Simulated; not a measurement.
# Ta4Sb4Se4, r2SCAN: a self-consistent calculation at fixed positions

Program: an electronic-structure code (development build), plane waves with its own PAW datasets. The cell is a known structure type with other elements put in, at an estimated volume. It was generated, and needn't be a real material.

## Input

Lengths are in Å, energies in eV and positions fractional. Keys for the starting density, mixing and convergence are left out.

```yaml
crystal:
  lattice:
    - [6.215695, 0.0, 0.0]
    - [0.0, 6.215695, 0.0]
    - [0.0, 0.0, 6.215695]
  atoms:
    - { symbol: Ta, position: [0.9871, 0.9871, 0.9871] }
    - { symbol: Ta, position: [0.5129, 0.0129, 0.4871] }
    - { symbol: Ta, position: [0.4871, 0.5129, 0.0129] }
    - { symbol: Ta, position: [0.0129, 0.4871, 0.5129] }
    - { symbol: Sb, position: [0.6278, 0.6278, 0.6278] }
    - { symbol: Sb, position: [0.8722, 0.3722, 0.1278] }
    - { symbol: Sb, position: [0.1278, 0.8722, 0.3722] }
    - { symbol: Sb, position: [0.3722, 0.1278, 0.8722] }
    - { symbol: Se, position: [0.3784, 0.3784, 0.3784] }
    - { symbol: Se, position: [0.1216, 0.6216, 0.8784] }
    - { symbol: Se, position: [0.8784, 0.1216, 0.6216] }
    - { symbol: Se, position: [0.6216, 0.8784, 0.1216] }
kpoints:
  mp_grid: { grid: [3, 3, 3], shift: [0.5, 0.5, 0.5] }
magnetization:
  spin_polarized: false
scf:
  occupations: { method: fermi_dirac }
  lower_state_search: "off"
hamiltonian:
  pseudopotentials: { kind: paw }
  xc: r2scan
basis:
  ecutwfc: 500
```

## Result

- Free energy: -87682.3904 eV per cell, -7306.8659 eV per atom (its zero depends on the PAW datasets)
- Energy extrapolated to zero smearing: -87682.1996 eV per cell
- Valence electrons: 176
- k-points at the start of the run: 4
- Spin: not polarised

Electrons near each atom are the smooth valence density's integral over a sphere (radii in Å: Ta 1.40, Sb 1.40, Se 1.40). The spheres may overlap, only waves up to 11 Å⁻¹ are summed, and the values aren't ionic charges.

| Atom | Electrons |
|---|---|
| Ta 1 | 11.48 |
| Ta 2 | 11.48 |
| Ta 3 | 11.48 |
| Ta 4 | 11.48 |
| Sb 5 | 13.48 |
| Sb 6 | 13.48 |
| Sb 7 | 13.48 |
| Sb 8 | 13.48 |
| Se 9 | 15.49 |
| Se 10 | 15.49 |
| Se 11 | 15.49 |
| Se 12 | 15.49 |

Long-wave Fourier components of the smooth valence density, as its integral over the cell times exp(-iG·r), in electrons:

| h k l | d, Å | Re | Im |
|---|---|---|---|
| 0 1 1 | 4.395 | 0.00 | 6.22 |
| 0 1 -1 | 4.395 | 0.00 | 6.22 |
| 1 0 1 | 4.395 | 0.00 | 6.22 |
| 1 0 -1 | 4.395 | 0.00 | -6.22 |
| 1 1 0 | 4.395 | 0.00 | 6.22 |
| 1 -1 0 | 4.395 | 0.00 | 6.22 |
| 1 1 1 | 3.589 | -0.36 | 0.93 |
| 1 1 -1 | 3.589 | -0.36 | -0.93 |
| 1 -1 1 | 3.589 | -0.36 | -0.93 |
| 1 -1 -1 | 3.589 | -0.36 | 0.93 |
| 0 0 2 | 3.108 | 27.6 | 0.00 |
| 0 2 0 | 3.108 | 27.6 | 0.00 |
| 2 0 0 | 3.108 | 27.6 | 0.00 |
| 0 1 2 | 2.780 | 0.00 | -3.12 |

This state isn't known to be the ground state.
